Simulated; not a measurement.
# CuHfSb2, r2SCAN: a self-consistent calculation at fixed positions

Program: an electronic-structure code (development build), plane waves with its own PAW datasets. The cell is a known structure type with other elements put in, at an estimated volume. It was generated, and needn't be a real material.

## Input

Lengths are in Å, energies in eV and positions fractional. Keys for the starting density, mixing and convergence are left out.

```yaml
crystal:
  lattice:
    - [4.180263, 0.0, 0.0]
    - [-2.090131, 3.620215, 0.0]
    - [0.0, 0.0, 5.302154]
  atoms:
    - { symbol: Cu, position: [0.0, 0.0, 0.0] }
    - { symbol: Hf, position: [0.0, 0.0, 0.5] }
    - { symbol: Sb, position: [0.33333, 0.66667, 0.2703] }
    - { symbol: Sb, position: [0.66667, 0.33333, 0.7297] }
kpoints:
  mp_grid: { grid: [5, 5, 4], shift: [0.0, 0.0, 0.5] }
magnetization:
  spin_polarized: false
scf:
  occupations: { method: fermi_dirac }
  lower_state_search: "off"
hamiltonian:
  pseudopotentials: { kind: paw }
  xc: r2scan
basis:
  ecutwfc: 500
```

## Result

- Free energy: -35362.0576 eV per cell, -8840.5144 eV per atom (its zero depends on the PAW datasets)
- Energy extrapolated to zero smearing: -35362.0289 eV per cell
- Valence electrons: 75
- k-points at the start of the run: 14
- Spin: not polarised

Electrons near each atom are the smooth valence density's integral over a sphere (radii in Å: Cu 1.40, Hf 1.40, Sb 1.40). The spheres may overlap, only waves up to 11 Å⁻¹ are summed, and the values aren't ionic charges.

| Atom | Electrons |
|---|---|
| Cu 1 | 18.68 |
| Hf 2 | 24.44 |
| Sb 3 | 13.41 |
| Sb 4 | 13.41 |

Long-wave Fourier components of the smooth valence density, as its integral over the cell times exp(-iG·r), in electrons:

| h k l | d, Å | Re | Im |
|---|---|---|---|
| 0 0 1 | 5.302 | -8.30 | 0.00 |
| 0 1 0 | 3.620 | 24.9 | 0.00 |
| 1 -1 0 | 3.620 | 24.9 | 0.00 |
| 1 0 0 | 3.620 | 24.9 | 0.00 |
| 0 1 1 | 2.990 | 13.6 | 0.00 |
| 0 1 -1 | 2.990 | -16.9 | 0.00 |
| 1 -1 1 | 2.990 | 13.6 | 0.00 |
| 1 -1 -1 | 2.990 | -16.9 | 0.00 |
| 1 0 1 | 2.990 | -16.9 | 0.00 |
| 1 0 -1 | 2.990 | 13.6 | 0.00 |
| 0 0 2 | 2.651 | 14.0 | 0.00 |
| 0 1 2 | 2.139 | 28.3 | 0.00 |
| 0 1 -2 | 2.139 | 34.0 | 0.00 |
| 1 0 2 | 2.139 | 34.0 | 0.00 |

This state isn't known to be the ground state.
